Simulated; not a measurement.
# N2Ti2I2, a composed functional: a self-consistent calculation at fixed positions

Program: an electronic-structure code (development build), plane waves with its own PAW datasets. The cell is strained, with displaced atoms. It was generated, and needn't be a real material.

## Input

Lengths are in Å, energies in eV and positions fractional. Keys for the starting density, mixing and convergence are left out.

```yaml
crystal:
  lattice:
    - [4.032984, -0.009359, -0.020499]
    - [-0.008348, 3.537105, -0.007251]
    - [-0.046579, -0.018474, 9.000092]
  atoms:
    - { symbol: "N", position: [0.943093, 0.925638, 0.929713], spin: 0.0 }
    - { symbol: "N", position: [0.474848, 0.537585, 0.088895], spin: 0.0 }
    - { symbol: Ti, position: [0.037433, 0.47754, 0.084358], spin: 1.0 }
    - { symbol: Ti, position: [0.488856, 0.009718, 0.908397], spin: 1.0 }
    - { symbol: I, position: [0.982719, 0.921808, 0.336779], spin: 0.0 }
    - { symbol: I, position: [0.520281, 0.535368, 0.669434], spin: 0.0 }
kpoints:
  mp_grid: { grid: [3, 3, 1], shift: [0, 0, 0] }
magnetization:
  spin_polarized: true
scf:
  occupations: { method: fermi_dirac }
hamiltonian:
  pseudopotentials: { kind: paw }
  xc: { exchange: pbesol, correlation: pbesol, exx: { coeff: 0.28 } }
basis:
  ecutwfc: 420
```

## Result

The hybrid ran on the mesh above. Its free energy and density were then corrected to a 5×5×2 mesh, by adding the change that a PBEsol run showed between the two meshes.

- Free energy: -20653.1481 eV per cell, -3442.1914 eV per atom (its zero depends on the PAW datasets)
- Valence electrons: 68
- k-points at the start of the run: 5
- Spin: collinear, with every site's spin moment under 0.01 μB

Electrons near each atom are the smooth valence density's integral over a sphere (radii in Å: N 1.02, Ti 1.40, I 1.40). The spheres may overlap, only waves up to 11 Å⁻¹ are summed, and the values aren't ionic charges.

| Atom | Electrons |
|---|---|
| N 1 | 4.87 |
| N 2 | 4.86 |
| Ti 3 | 11.32 |
| Ti 4 | 11.04 |
| I 5 | 15.11 |
| I 6 | 15.12 |

Long-wave Fourier components of the smooth valence density, as its integral over the cell times exp(-iG·r), in electrons:

| h k l | d, Å | Re | Im |
|---|---|---|---|
| 0 0 1 | 9.000 | 11.4 | 0.19 |
| 0 0 2 | 4.500 | -0.43 | 0.38 |
| 1 0 0 | 4.033 | -0.36 | 1.07 |
| 1 0 -1 | 3.694 | 1.49 | 22.2 |
| 1 0 1 | 3.666 | -2.17 | -27.7 |
| 0 1 0 | 3.537 | -1.33 | 9.06 |
| 0 1 -1 | 3.297 | -1.82 | 3.42 |
| 0 1 1 | 3.287 | 1.70 | -9.14 |
| 1 0 -2 | 3.019 | 4.13 | -12.1 |
| 0 0 3 | 3.000 | 19.5 | -1.44 |
| 1 0 2 | 2.988 | -0.64 | 8.57 |
| 0 1 -2 | 2.786 | 4.05 | -34.8 |
| 0 1 2 | 2.775 | -2.15 | 29.6 |
| 1 -1 0 | 2.665 | 10.9 | -0.06 |

This state isn't known to be the ground state.
